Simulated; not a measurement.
# O6Cr2, r2SCAN +U: a self-consistent calculation at fixed positions

Program: an electronic-structure code (development build), plane waves with its own PAW datasets. The cell is strained, with displaced atoms. It was generated, and needn't be a real material.

## Input

Lengths are in Å, energies in eV and positions fractional. Keys for the starting density, mixing and convergence are left out.

```yaml
crystal:
  lattice:
    - [2.4626355, 4.42312627, -0.00501528]
    - [2.45933853, -4.4212811, -0.01436935]
    - [0.02324618, -0.00627795, -5.90119058]
  atoms:
    - { symbol: O, position: [0.14472902, 0.46372257, 0.74968948], spin: 0.0 }
    - { symbol: O, position: [0.45945798, 0.1398657, 0.25055395], spin: 0.0 }
    - { symbol: Cr, position: [0.89459879, 0.09650275, 0.74979011], spin: 3.0 }
    - { symbol: Cr, position: [0.09901242, 0.90159172, 0.25275194], spin: 3.0 }
    - { symbol: O, position: [0.88458287, 0.88355976, 0.00056631], spin: 0.0 }
    - { symbol: O, position: [0.88486858, 0.88242917, 0.50221622], spin: 0.0 }
    - { symbol: O, position: [0.65674626, 0.20471179, 0.75168166], spin: 0.0 }
    - { symbol: O, position: [0.20898002, 0.66051717, 0.24876602], spin: 0.0 }
kpoints:
  mp_grid: { grid: [4, 4, 3], shift: [0.0, 0.0, 0.0] }
magnetization:
  spin_polarized: true
scf:
  occupations: { method: gaussian, width: 0.0271 }
hamiltonian:
  pseudopotentials: { kind: paw }
  xc: r2scan
  hubbard: { projectors: atomic, sites: [{ species: Cr, l: d, u_eff: 6.71 }] }
basis:
  ecutwfc: 500
```

## Result

- Free energy: -10155.4471 eV per cell, -1269.4309 eV per atom (its zero depends on the PAW datasets)
- Energy extrapolated to zero smearing: -10155.4471 eV per cell
- Valence electrons: 64
- k-points at the start of the run: 26
- Spin: collinear
- Total spin moment of the cell: about 0.0 μB

Electrons near each atom are the smooth valence density's integral over a sphere (radii in Å: O 0.95, Cr 1.40). The spheres may overlap, only waves up to 11 Å⁻¹ are summed, and the values aren't ionic charges. The spin moments are the program's own, from other spheres that don't overlap.

| Atom | Electrons | Spin moment, μB |
|---|---|---|
| O 1 | 5.60 | -0.52 |
| O 2 | 5.66 | -0.45 |
| Cr 3 | 16.21 | 0.97 |
| Cr 4 | 16.27 | 0.94 |
| O 5 | 5.68 | -0.23 |
| O 6 | 5.69 | -0.21 |
| O 7 | 5.67 | -0.43 |
| O 8 | 5.64 | -0.47 |

Long-wave Fourier components of the smooth valence density, as the integral over the cell of the density times exp(-iG·r), in electrons:

| h k l | d, Å | Re | Im |
|---|---|---|---|
| 0 0 1 | 5.901 | -0.15 | 0.06 |
| 1 -1 0 | 4.422 | 3.05 | 0.00 |
| 1 0 0 | 4.302 | 21.9 | 1.23 |
| 0 1 0 | 4.299 | 22.5 | 1.41 |
| 1 -1 -1 | 3.542 | 24.8 | 0.40 |
| 1 -1 1 | 3.535 | -25.0 | 0.00 |
| 0 1 1 | 3.488 | 17.3 | -3.85 |
| 1 0 1 | 3.486 | -18.2 | 3.65 |
| 1 0 -1 | 3.467 | 17.8 | -3.40 |
| 0 1 -1 | 3.462 | -17.5 | 3.61 |
| 0 0 2 | 2.950 | -26.7 | 0.17 |
| 2 -1 0 | 2.530 | 6.10 | 13.5 |
| 1 -2 0 | 2.528 | 6.22 | -13.9 |
| 1 1 0 | 2.461 | 15.8 | 18.1 |

This state isn't known to be the ground state.
